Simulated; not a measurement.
# Zn2O2I2, r2SCAN: a self-consistent calculation at fixed positions

Program: an electronic-structure code (development build), plane waves with its own PAW datasets. The cell is a known structure type with other elements put in, then strained and with its atoms displaced. It was generated, and needn't be a real material.

## Input

Lengths are in Å, energies in eV and positions fractional. Keys for the starting density, mixing and convergence are left out.

```yaml
crystal:
  lattice:
    - [3.714262, -0.015955, 0.074271]
    - [-0.015955, 3.89704, -0.079727]
    - [0.175122, -0.187988, 8.565545]
  atoms:
    - { symbol: Zn, position: [0.972946, 0.553369, 0.141822] }
    - { symbol: Zn, position: [0.526164, 0.965056, 0.87062] }
    - { symbol: O, position: [0.967067, 0.989704, 0.992587] }
    - { symbol: O, position: [0.458189, 0.51521, 0.00379] }
    - { symbol: I, position: [0.982375, 0.545454, 0.623468] }
    - { symbol: I, position: [0.506944, 0.013613, 0.322581] }
kpoints:
  mp_grid: { grid: [5, 5, 2], shift: [0.5, 0.5, 0.0] }
magnetization:
  spin_polarized: false
scf:
  occupations: { method: gaussian, width: 0.1046 }
  lower_state_search: "off"
hamiltonian:
  pseudopotentials: { kind: paw }
  xc: r2scan
basis:
  ecutwfc: 500
```

## Result

- Free energy: -22840.9365 eV per cell, -3806.8228 eV per atom (its zero depends on the PAW datasets)
- Energy extrapolated to zero smearing: -22840.9091 eV per cell
- Valence electrons: 70
- k-points at the start of the run: 26
- Spin: not polarised

Electrons near each atom are the smooth valence density's integral over a sphere (radii in Å: Zn 1.40, O 0.95, I 1.40). The spheres may overlap, only waves up to 11 Å⁻¹ are summed, and the values aren't ionic charges.

| Atom | Electrons |
|---|---|
| Zn 1 | 10.96 |
| Zn 2 | 11.04 |
| O 3 | 5.50 |
| O 4 | 5.48 |
| I 5 | 14.98 |
| I 6 | 15.04 |

Long-wave Fourier components of the smooth valence density, as its integral over the cell times exp(-iG·r), in electrons:

| h k l | d, Å | Re | Im |
|---|---|---|---|
| 0 0 1 | 8.555 | 8.34 | -3.55 |
| 0 0 2 | 4.277 | 0.38 | -2.24 |
| 0 1 0 | 3.894 | 0.75 | 8.38 |
| 1 0 0 | 3.712 | 0.04 | 4.66 |
| 0 1 -1 | 3.602 | 5.82 | 6.85 |
| 0 1 1 | 3.489 | 1.24 | -2.40 |
| 1 0 1 | 3.456 | -3.89 | 5.70 |
| 1 0 -1 | 3.356 | -3.05 | -4.34 |
| 0 1 -2 | 2.942 | -9.32 | -33.0 |
| 1 0 2 | 2.861 | 5.50 | -33.4 |
| 0 0 3 | 2.852 | 11.1 | 10.9 |
| 0 1 2 | 2.821 | -0.65 | 33.1 |
| 1 0 -2 | 2.749 | 4.11 | 30.8 |
| 1 -1 0 | 2.696 | -23.7 | -2.72 |

This state isn't known to be the ground state.
